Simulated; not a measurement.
# Tl2Mn2F8, r2SCAN: a self-consistent calculation at fixed positions

Program: an electronic-structure code (development build), plane waves with its own PAW datasets. The cell is a known structure type with other elements put in, at an estimated volume. It was generated, and needn't be a real material.

## Input

Lengths are in Å, energies in eV and positions fractional. Keys for the starting density, mixing and convergence are left out.

```yaml
crystal:
  lattice:
    - [3.67930204, 0.0, 0.0]
    - [0.0, 3.67930204, 0.0]
    - [0.0, 0.0, 12.93321259]
  atoms:
    - { symbol: Tl, position: [0.5, 0.5, 0.25] }
    - { symbol: Tl, position: [0.5, 0.5, 0.75] }
    - { symbol: Mn, position: [0.0, 0.0, 0.0] }
    - { symbol: Mn, position: [0.0, 0.0, 0.5] }
    - { symbol: F, position: [0.5, 0.0, 0.0] }
    - { symbol: F, position: [0.5, 0.0, 0.5] }
    - { symbol: F, position: [0.0, 0.5, 0.0] }
    - { symbol: F, position: [0.0, 0.5, 0.5] }
    - { symbol: F, position: [0.0, 0.0, 0.13685] }
    - { symbol: F, position: [0.0, 0.0, 0.63685] }
    - { symbol: F, position: [0.0, 0.0, 0.36315] }
    - { symbol: F, position: [0.0, 0.0, 0.86315] }
kpoints:
  mp_grid: { grid: [5, 5, 2], shift: [0.0, 0.0, 0.5] }
magnetization:
  spin_polarized: true
scf:
  occupations: { method: fermi_dirac }
hamiltonian:
  pseudopotentials: { kind: paw }
  xc: r2scan
basis:
  ecutwfc: 500
```

## Result

- Free energy: -37209.6649 eV per cell, -3100.8054 eV per atom (its zero depends on the PAW datasets)
- Energy extrapolated to zero smearing: -37209.6433 eV per cell
- Valence electrons: 112
- k-points at the start of the run: 6
- Spin: collinear
- Total spin moment of the cell: about 8.0 μB

Electrons near each atom are the smooth valence density's integral over a sphere (radii in Å: Tl 1.40, Mn 1.40, F 0.96). The spheres may overlap, only waves up to 11 Å⁻¹ are summed, and the values aren't ionic charges. The spin moments are the program's own, from other spheres that don't overlap.

| Atom | Electrons | Spin moment, μB |
|---|---|---|
| Tl 1 | 11.09 | 0.01 |
| Tl 2 | 11.09 | 0.01 |
| Mn 3 | 16.51 | 3.17 |
| Mn 4 | 16.51 | 3.17 |
| F 5 | 6.85 | 0.07 |
| F 6 | 6.85 | 0.07 |
| F 7 | 6.85 | 0.07 |
| F 8 | 6.85 | 0.07 |
| F 9 | 6.78 | 0.03 |
| F 10 | 6.78 | 0.03 |
| F 11 | 6.78 | 0.03 |
| F 12 | 6.78 | 0.03 |

Long-wave Fourier components of the smooth valence density, as the integral over the cell of the density times exp(-iG·r), in electrons:

| h k l | d, Å | Re | Im |
|---|---|---|---|
| 0 0 2 | 6.467 | 27.7 | 0.00 |
| 0 1 0 | 3.679 | 30.1 | 0.00 |
| 1 0 0 | 3.679 | 30.1 | 0.00 |
| 0 0 4 | 3.233 | 37.1 | 0.00 |
| 0 1 2 | 3.198 | 32.4 | 0.00 |
| 0 1 -2 | 3.198 | 32.4 | 0.00 |
| 1 0 2 | 3.198 | 32.4 | 0.00 |
| 1 0 -2 | 3.198 | 32.4 | 0.00 |
| 1 1 0 | 2.602 | 30.4 | 0.00 |
| 1 -1 0 | 2.602 | 30.4 | 0.00 |
| 0 1 4 | 2.429 | -11.4 | 0.00 |
| 0 1 -4 | 2.429 | -11.4 | 0.00 |
| 1 0 4 | 2.429 | -11.4 | 0.00 |
| 1 0 -4 | 2.429 | -11.4 | 0.00 |

This state isn't known to be the ground state.
